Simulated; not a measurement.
# S4Cs2Pd3, PBE: a self-consistent calculation at fixed positions

Program: an electronic-structure code (development build), plane waves with its own PAW datasets. The cell is strained, with displaced atoms. It was generated, and needn't be a real material.

## Input

Lengths are in Å, energies in eV and positions fractional. Keys for the starting density, mixing and convergence are left out.

```yaml
crystal:
  lattice:
    - [3.130076, -0.134856, 5.249333]
    - [3.064094, -7.087205, 0.217847]
    - [2.906816, 0.093994, -5.115928]
  atoms:
    - { symbol: S, position: [0.584995, 0.217414, 0.231276] }
    - { symbol: S, position: [0.282236, 0.217895, 0.584926] }
    - { symbol: S, position: [0.490275, 0.770992, 0.845637] }
    - { symbol: S, position: [0.729969, 0.796262, 0.394958] }
    - { symbol: Cs, position: [0.191995, 0.676696, 0.197671] }
    - { symbol: Cs, position: [0.849806, 0.340336, 0.861837] }
    - { symbol: Pd, position: [0.419101, 0.993032, 0.450327] }
    - { symbol: Pd, position: [0.980653, 0.983684, 0.472485] }
    - { symbol: Pd, position: [0.499068, 0.011981, 0.959945] }
kpoints:
  mp_grid: { grid: [4, 3, 4], shift: [0.5, 0.0, 0.5] }
magnetization:
  spin_polarized: false
scf:
  occupations: { method: fermi_dirac }
  lower_state_search: "off"
hamiltonian:
  pseudopotentials: { kind: paw }
  xc: pbe
basis:
  ecutwfc: 420
```

## Result

- Free energy: -35871.6392 eV per cell, -3985.7377 eV per atom (its zero depends on the PAW datasets)
- Energy extrapolated to zero smearing: -35871.6153 eV per cell
- Valence electrons: 96
- k-points at the start of the run: 24
- Spin: not polarised

Electrons near each atom are the smooth valence density's integral over a sphere (radii in Å: S 1.32, Cs 1.40, Pd 1.40). The spheres may overlap, only waves up to 11 Å⁻¹ are summed, and the values aren't ionic charges.

| Atom | Electrons |
|---|---|
| S 1 | 5.45 |
| S 2 | 5.83 |
| S 3 | 5.60 |
| S 4 | 5.55 |
| Cs 5 | 6.72 |
| Cs 6 | 6.71 |
| Pd 7 | 17.60 |
| Pd 8 | 17.49 |
| Pd 9 | 18.15 |

Long-wave Fourier components of the smooth valence density, as the integral over the cell of the density times exp(-iG·r), in electrons:

| h k l | d, Å | Re | Im |
|---|---|---|---|
| 0 1 0 | 7.061 | 46.6 | 1.48 |
| 1 0 -1 | 5.175 | -12.7 | 8.59 |
| 1 1 0 | 5.027 | -14.9 | -4.22 |
| 1 0 0 | 4.920 | -17.6 | -4.30 |
| 0 0 1 | 4.828 | -13.4 | -5.71 |
| 0 1 1 | 4.793 | -12.5 | -6.42 |
| 1 1 -1 | 4.263 | -19.5 | 6.00 |
| 1 -1 -1 | 4.091 | -20.9 | 6.41 |
| 1 2 0 | 3.582 | -14.7 | -0.15 |
| 0 2 0 | 3.531 | 22.3 | 2.32 |
| 0 1 -1 | 3.484 | -19.4 | 1.46 |
| 1 -1 0 | 3.468 | -15.9 | -5.19 |
| 0 2 1 | 3.445 | -15.8 | -5.77 |
| 1 1 1 | 3.016 | 0.14 | -2.32 |

This state isn't known to be the ground state.
